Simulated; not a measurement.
# RbH, Hartree-Fock: a self-consistent calculation at fixed positions

Program: an electronic-structure code (development build), plane waves with its own PAW datasets. The cell matches entry 4106785 of the Crystallography Open Database, at 1.041 times its volume per atom.

## Input

Lengths are in Å, energies in eV and positions fractional. Keys for the starting density, mixing and convergence are left out.

```yaml
crystal:
  lattice:
    - [0.0, 3.053823, 3.053823]
    - [3.053823, 0.0, 3.053823]
    - [3.053823, 3.053823, 0.0]
  atoms:
    - { symbol: Rb, position: [0.0, 0.0, 0.0] }
    - { symbol: H, position: [0.5, 0.5, 0.5] }
kpoints:
  mp_grid: { grid: [3, 3, 3], shift: [0, 0, 0] }
magnetization:
  spin_polarized: false
scf:
  occupations: { method: fermi_dirac }
hamiltonian:
  pseudopotentials: { kind: paw }
  xc: hf
basis:
  ecutwfc: 420
```

## Result

The hybrid ran on the mesh above. Its free energy and density were then corrected to a 5×5×5 mesh, by adding the change that a PBE run showed between the two meshes.

- Free energy: -3243.1516 eV per cell, -1621.5758 eV per atom (its zero depends on the PAW datasets)
- Valence electrons: 10
- k-points at the start of the run: 4
- Spin: not polarised

Electrons near each atom are the smooth valence density's integral over a sphere (radii in Å: Rb 1.40, H 0.66). The spheres may overlap, only waves up to 11 Å⁻¹ are summed, and the values aren't ionic charges.

| Atom | Electrons |
|---|---|
| Rb 1 | 7.45 |
| H 2 | 0.61 |

Long-wave Fourier components of the smooth valence density, as its integral over the cell times exp(-iG·r), in electrons:

| h k l | d, Å | Re | Im |
|---|---|---|---|
| 0 1 0 | 3.526 | 3.98 | 0.00 |
| 1 0 0 | 3.526 | 3.98 | 0.00 |
| 0 0 1 | 3.526 | 3.98 | 0.00 |
| 1 1 1 | 3.526 | 3.98 | 0.00 |
| 0 1 1 | 3.054 | 5.20 | 0.00 |
| 1 0 1 | 3.054 | 5.20 | 0.00 |
| 1 1 0 | 3.054 | 5.20 | 0.00 |
| 1 -1 0 | 2.159 | 2.79 | 0.00 |
| 0 1 -1 | 2.159 | 2.79 | 0.00 |
| 1 0 -1 | 2.159 | 2.79 | 0.00 |
| 1 1 2 | 2.159 | 2.79 | 0.00 |
| 1 2 1 | 2.159 | 2.79 | 0.00 |
| 2 1 1 | 2.159 | 2.79 | 0.00 |
| 1 -1 1 | 1.841 | 1.01 | 0.00 |

This state isn't known to be the ground state.
